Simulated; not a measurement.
# Mo6Sn2, a composed functional: a self-consistent calculation at fixed positions

Program: an electronic-structure code (development build), plane waves with its own PAW datasets. The cell matches entry 1521796 of the Crystallography Open Database, at 0.976 times its volume per atom.

## Input

Lengths are in Å, energies in eV and positions fractional. Keys for the starting density, mixing and convergence are left out.

```yaml
crystal:
  lattice:
    - [5.052675, 0.0, 0.0]
    - [0.0, 5.052675, 0.0]
    - [0.0, 0.0, 5.052675]
  atoms:
    - { symbol: Mo, position: [0.25, 0.0, 0.5] }
    - { symbol: Mo, position: [0.5, 0.75, 0.0] }
    - { symbol: Mo, position: [0.75, 0.0, 0.5] }
    - { symbol: Mo, position: [0.5, 0.25, 0.0] }
    - { symbol: Mo, position: [0.0, 0.5, 0.75] }
    - { symbol: Mo, position: [0.0, 0.5, 0.25] }
    - { symbol: Sn, position: [0.0, 0.0, 0.0] }
    - { symbol: Sn, position: [0.5, 0.5, 0.5] }
kpoints:
  mp_grid: { grid: [2, 2, 2], shift: [0, 0, 0] }
magnetization:
  spin_polarized: false
scf:
  occupations: { method: fermi_dirac }
hamiltonian:
  pseudopotentials: { kind: paw }
  xc:
    exchange: pbe
    correlation: pbe
    exx: { coeff: 0.285, omega: 0.261 }
basis:
  ecutwfc: 420
```

## Result

The hybrid ran on the mesh above. Its free energy and density were then corrected to a 4×4×4 mesh, by adding the change that a PBE run showed between the two meshes.

- Free energy: -41806.9627 eV per cell, -5225.8703 eV per atom (its zero depends on the PAW datasets)
- Valence electrons: 112
- k-points at the start of the run: 4
- Spin: not polarised

Electrons near each atom are the smooth valence density's integral over a sphere (radii in Å: Mo 1.40, Sn 1.40). The spheres may overlap, only waves up to 11 Å⁻¹ are summed, and the values aren't ionic charges.

| Atom | Electrons |
|---|---|
| Mo 1 | 12.84 |
| Mo 2 | 12.84 |
| Mo 3 | 12.84 |
| Mo 4 | 12.84 |
| Mo 5 | 12.84 |
| Mo 6 | 12.84 |
| Sn 7 | 12.76 |
| Sn 8 | 12.76 |

Long-wave Fourier components of the smooth valence density, as its integral over the cell times exp(-iG·r), in electrons:

| h k l | d, Å | Re | Im |
|---|---|---|---|
| 0 1 1 | 3.573 | 0.54 | 0.00 |
| 0 1 -1 | 3.573 | 0.54 | 0.00 |
| 1 0 1 | 3.573 | 0.54 | 0.00 |
| 1 0 -1 | 3.573 | 0.54 | 0.00 |
| 1 1 0 | 3.573 | 0.54 | 0.00 |
| 1 -1 0 | 3.573 | 0.54 | 0.00 |
| 0 0 2 | 2.526 | 26.4 | 0.00 |
| 0 2 0 | 2.526 | 26.4 | 0.00 |
| 2 0 0 | 2.526 | 26.4 | 0.00 |
| 0 1 2 | 2.260 | 21.1 | 0.00 |
| 0 1 -2 | 2.260 | 21.1 | 0.00 |
| 0 2 1 | 2.260 | -21.1 | 0.00 |
| 0 2 -1 | 2.260 | -21.1 | 0.00 |
| 1 0 2 | 2.260 | -21.1 | 0.00 |

This state isn't known to be the ground state.
